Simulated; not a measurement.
# Ca2Al2F10, a composed functional: a self-consistent calculation at fixed positions

Program: an electronic-structure code (development build), plane waves with its own PAW datasets. The cell is strained, with displaced atoms. It was generated, and needn't be a real material.

## Input

Lengths are in Å, energies in eV and positions fractional. Keys for the starting density, mixing and convergence are left out.

```yaml
crystal:
  lattice:
    - [4.308539, 3.117118, -0.011539]
    - [4.308476, -3.117031, -0.005153]
    - [3.089314, 0.006762, -6.588912]
  atoms:
    - { symbol: Ca, position: [0.574952, 0.426062, 0.744749] }
    - { symbol: Ca, position: [0.471119, 0.582661, 0.217475] }
    - { symbol: Al, position: [0.026071, 0.978584, 0.988689] }
    - { symbol: Al, position: [0.030572, 0.956769, 0.500013] }
    - { symbol: F, position: [0.960795, 0.034563, 0.750043] }
    - { symbol: F, position: [0.029895, 0.988924, 0.245585] }
    - { symbol: F, position: [0.746279, 0.293736, 0.036202] }
    - { symbol: F, position: [0.733124, 0.293409, 0.440668] }
    - { symbol: F, position: [0.283473, 0.706442, 0.967883] }
    - { symbol: F, position: [0.303976, 0.707558, 0.510605] }
    - { symbol: F, position: [0.776849, 0.783931, 0.136113] }
    - { symbol: F, position: [0.216117, 0.235947, 0.36511] }
    - { symbol: F, position: [0.264627, 0.207769, 0.88497] }
    - { symbol: F, position: [0.799945, 0.755473, 0.61409] }
kpoints:
  mp_grid: { grid: [4, 4, 3], shift: [0.5, 0.0, 0.5] }
magnetization:
  spin_polarized: false
scf:
  occupations: { method: fermi_dirac }
  lower_state_search: "off"
hamiltonian:
  pseudopotentials: { kind: paw }
  xc: { exchange: { rpbe: 0.67, slater: 0.33 }, correlation: lyp }
basis:
  ecutwfc: 420
```

## Result

- Free energy: -12705.5464 eV per cell, -907.5390 eV per atom (its zero depends on the PAW datasets)
- Energy extrapolated to zero smearing: -12705.5464 eV per cell
- Valence electrons: 96
- k-points at the start of the run: 24
- Spin: not polarised

Electrons near each atom are the smooth valence density's integral over a sphere (radii in Å: Ca 1.40, Al 1.40, F 0.96). The spheres may overlap, only waves up to 11 Å⁻¹ are summed, and the values aren't ionic charges.

| Atom | Electrons |
|---|---|
| Ca 1 | 8.61 |
| Ca 2 | 8.74 |
| Al 3 | 4.96 |
| Al 4 | 5.17 |
| F 5 | 6.81 |
| F 6 | 6.81 |
| F 7 | 6.76 |
| F 8 | 6.73 |
| F 9 | 6.83 |
| F 10 | 6.83 |
| F 11 | 6.80 |
| F 12 | 6.74 |
| F 13 | 6.77 |
| F 14 | 6.80 |

Long-wave Fourier components of the smooth valence density, as its integral over the cell times exp(-iG·r), in electrons:

| h k l | d, Å | Re | Im |
|---|---|---|---|
| 0 0 1 | 6.583 | 1.63 | -3.31 |
| 0 1 0 | 4.871 | -1.07 | -0.12 |
| 1 0 0 | 4.867 | 0.59 | 2.24 |
| 1 0 1 | 4.537 | -3.47 | -1.81 |
| 0 1 1 | 4.531 | 3.74 | -0.80 |
| 1 1 1 | 4.238 | -2.96 | -0.41 |
| 1 1 0 | 3.897 | 27.6 | -3.85 |
| 0 1 -1 | 3.498 | -1.87 | -0.67 |
| 1 0 -1 | 3.492 | -0.39 | -0.59 |
| 1 1 2 | 3.303 | 4.41 | -0.01 |
| 0 0 2 | 3.292 | -1.47 | -0.10 |
| 1 0 2 | 3.145 | 18.6 | -3.52 |
| 0 1 2 | 3.140 | 17.3 | 4.44 |
| 1 -1 0 | 3.117 | 20.8 | -0.81 |

This state isn't known to be the ground state.
